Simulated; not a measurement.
# Ca4O8H8Ni6Mo2, PBE: a self-consistent calculation at fixed positions

Program: an electronic-structure code (development build), plane waves with its own PAW datasets. The cell is a stack of two films. It was generated, and needn't be a real material.

## Input

Lengths are in Å, energies in eV and positions fractional. Keys for the starting density, mixing and convergence are left out.

```yaml
crystal:
  lattice:
    - [4.591657, 0.008508, 0.014357]
    - [-0.007133, -3.865253, 0.009898]
    - [0.054096, -0.044481, 17.49942]
  atoms:
    - { symbol: Ca, position: [0.664516, 0.002347, 0.085847] }
    - { symbol: Ca, position: [0.667543, 0.496024, 0.253812] }
    - { symbol: Ca, position: [0.656581, 0.993536, 0.426669] }
    - { symbol: Ca, position: [0.663045, 0.509747, 0.594686] }
    - { symbol: O, position: [0.890536, 0.507997, 0.14181] }
    - { symbol: O, position: [0.894546, 0.996048, 0.313726] }
    - { symbol: O, position: [0.897686, 0.496473, 0.477847] }
    - { symbol: O, position: [0.896361, 0.009459, 0.652328] }
    - { symbol: O, position: [0.436386, 0.511063, 0.028518] }
    - { symbol: O, position: [0.431539, 0.998644, 0.19819] }
    - { symbol: O, position: [0.422613, 0.509988, 0.365615] }
    - { symbol: O, position: [0.416497, 0.996497, 0.533575] }
    - { symbol: H, position: [0.091326, 0.508362, 0.140762] }
    - { symbol: H, position: [0.107223, 0.997839, 0.310012] }
    - { symbol: H, position: [0.097178, 0.500657, 0.48002] }
    - { symbol: H, position: [0.097099, 0.996948, 0.652713] }
    - { symbol: H, position: [0.229152, 0.490632, 0.028109] }
    - { symbol: H, position: [0.222086, 0.000613, 0.199555] }
    - { symbol: H, position: [0.224831, 0.49467, 0.368009] }
    - { symbol: H, position: [0.221503, 0.001886, 0.535381] }
    - { symbol: Ni, position: [0.605709, 0.973529, 0.955402] }
    - { symbol: Ni, position: [0.595746, 0.989944, 0.805966] }
    - { symbol: Ni, position: [0.277591, 0.4699, 0.807829] }
    - { symbol: Ni, position: [0.290424, 0.48783, 0.955465] }
    - { symbol: Ni, position: [0.794471, 0.480265, 0.881002] }
    - { symbol: Ni, position: [0.104221, 0.974751, 0.733523] }
    - { symbol: Mo, position: [0.095503, 0.995576, 0.883682] }
    - { symbol: Mo, position: [0.784491, 0.486505, 0.737171] }
kpoints:
  mp_grid: { grid: [4, 5, 1], shift: [0.5, 0.0, 0.5] }
magnetization:
  spin_polarized: false
scf:
  occupations: { method: fermi_dirac }
  lower_state_search: "off"
hamiltonian:
  pseudopotentials: { kind: paw }
  xc: pbe
basis:
  ecutwfc: 420
```

## Result

- Free energy: -56886.7450 eV per cell, -2031.6695 eV per atom (its zero depends on the PAW datasets)
- Energy extrapolated to zero smearing: -56886.6024 eV per cell
- Valence electrons: 232
- k-points at the start of the run: 10
- Spin: not polarised

Electrons near each atom are the smooth valence density's integral over a sphere (radii in Å: Ca 1.40, O 0.95, H 0.66, Ni 1.38, Mo 1.40). The spheres may overlap, only waves up to 11 Å⁻¹ are summed, and the values aren't ionic charges.

| Atom | Electrons |
|---|---|
| Ca 1 | 8.73 |
| Ca 2 | 8.63 |
| Ca 3 | 8.66 |
| Ca 4 | 8.66 |
| O 5 | 5.91 |
| O 6 | 5.85 |
| O 7 | 5.90 |
| O 8 | 6.00 |
| O 9 | 6.33 |
| O 10 | 5.86 |
| O 11 | 5.91 |
| O 12 | 5.93 |
| H 13 | 1.19 |
| H 14 | 1.03 |
| H 15 | 1.20 |
| H 16 | 1.32 |
| H 17 | 1.32 |
| H 18 | 1.08 |
| H 19 | 1.22 |
| H 20 | 1.27 |
| Ni 21 | 17.92 |
| Ni 22 | 18.13 |
| Ni 23 | 18.14 |
| Ni 24 | 20.09 |
| Ni 25 | 18.16 |
| Ni 26 | 18.86 |
| Mo 27 | 12.95 |
| Mo 28 | 12.89 |

Long-wave Fourier components of the smooth valence density, as its integral over the cell times exp(-iG·r), in electrons:

| h k l | d, Å | Re | Im |
|---|---|---|---|
| 0 0 1 | 17.499 | 46.9 | 63.8 |
| 0 0 2 | 8.749 | -15.4 | 48.2 |
| 0 0 3 | 5.833 | -15.1 | 3.10 |
| 1 0 0 | 4.592 | -19.3 | 22.6 |
| 1 0 1 | 4.448 | -6.53 | 4.39 |
| 1 0 -1 | 4.434 | -22.1 | -20.4 |
| 0 0 4 | 4.375 | 11.8 | 6.00 |
| 1 0 2 | 4.076 | -16.4 | -8.89 |
| 1 0 -2 | 4.055 | -27.2 | 7.10 |
| 0 1 0 | 3.865 | 0.05 | 0.65 |
| 0 1 1 | 3.778 | -6.86 | 2.92 |
| 0 1 -1 | 3.770 | -9.77 | -4.91 |
| 1 0 3 | 3.619 | -4.95 | -12.6 |
| 1 0 -3 | 3.597 | 4.37 | 4.98 |

This state isn't known to be the ground state.
